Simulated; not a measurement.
# Sm3Pd3Hg3, r2SCAN +U: a self-consistent calculation at fixed positions

Program: an electronic-structure code (development build), plane waves with its own PAW datasets. The cell matches entry 1527555 of the Crystallography Open Database, at 0.977 times its volume per atom.

## Input

Lengths are in Å, energies in eV and positions fractional. Keys for the starting density, mixing and convergence are left out.

```yaml
crystal:
  lattice:
    - [7.61282678, 0.0, 0.0]
    - [-3.80641339, 6.59289848, 0.0]
    - [0.0, 0.0, 3.80591731]
  atoms:
    - { symbol: Sm, position: [0.6, 0.0, 0.5], spin: 5.0 }
    - { symbol: Sm, position: [0.4, 0.4, 0.5], spin: -5.0 }
    - { symbol: Sm, position: [0.0, 0.6, 0.5], spin: 5.0 }
    - { symbol: Pd, position: [0.0, 0.0, 0.5], spin: -1.0 }
    - { symbol: Pd, position: [0.3333, 0.6667, 0.0], spin: 1.0 }
    - { symbol: Pd, position: [0.6667, 0.3333, 0.0], spin: -1.0 }
    - { symbol: Hg, position: [0.26, 0.0, 0.0] }
    - { symbol: Hg, position: [0.74, 0.74, 0.0] }
    - { symbol: Hg, position: [0.0, 0.26, 0.0] }
kpoints:
  mp_grid: { grid: [3, 3, 5], shift: [0.0, 0.0, 0.5] }
magnetization:
  spin_polarized: true
scf:
  occupations: { method: methfessel_paxton, width: 0.0866 }
hamiltonian:
  pseudopotentials: { kind: paw }
  xc: r2scan
  hubbard:
    projectors: all-electron-ortho-atomic
    sites:
      - { species: Pd, l: d, u: 1.7, j: 0.81 }
      - { species: Sm, l: f, u: 6.89, j: 0.77 }
basis:
  ecutwfc: 500
```

## Result

- Free energy: -87219.0043 eV per cell, -9691.0005 eV per atom (its zero depends on the PAW datasets)
- Energy extrapolated to zero smearing: -87219.0046 eV per cell
- Valence electrons: 162
- k-points at the start of the run: 23 (the crystal's symmetry wasn't imposed)
- Spin: collinear, with every site's spin moment under 0.01 μB

Electrons near each atom are the smooth valence density's integral over a sphere (radii in Å: Sm 1.40, Pd 1.40, Hg 1.40). The spheres may overlap, only waves up to 11 Å⁻¹ are summed, and the values aren't ionic charges.

| Atom | Electrons |
|---|---|
| Sm 1 | 13.93 |
| Sm 2 | 13.93 |
| Sm 3 | 13.92 |
| Pd 4 | 17.50 |
| Pd 5 | 17.45 |
| Pd 6 | 17.45 |
| Hg 7 | 18.77 |
| Hg 8 | 18.76 |
| Hg 9 | 18.77 |

Long-wave Fourier components of the smooth valence density, as its integral over the cell times exp(-iG·r), in electrons:

| h k l | d, Å | Re | Im |
|---|---|---|---|
| 1 0 0 | 6.593 | 7.20 | 0.00 |
| 1 -1 0 | 6.593 | 7.18 | 0.00 |
| 0 1 0 | 6.593 | 7.20 | 0.00 |
| 2 -1 0 | 3.806 | 10.6 | 8.60 |
| 1 1 0 | 3.806 | 10.6 | -8.60 |
| 1 -2 0 | 3.806 | 10.6 | -8.60 |
| 0 0 1 | 3.806 | 25.9 | 0.00 |
| 2 0 0 | 3.296 | 2.33 | 0.00 |
| 2 -2 0 | 3.296 | 2.36 | 0.00 |
| 0 2 0 | 3.296 | 2.33 | 0.00 |
| 1 0 1 | 3.296 | -7.46 | 0.00 |
| 1 0 -1 | 3.296 | -7.47 | 0.00 |
| 1 -1 1 | 3.296 | -7.47 | 0.00 |
| 1 -1 -1 | 3.296 | -7.47 | 0.00 |

This state isn't known to be the ground state. An open f shell has many self-consistent states, and a run often ends in a higher one.
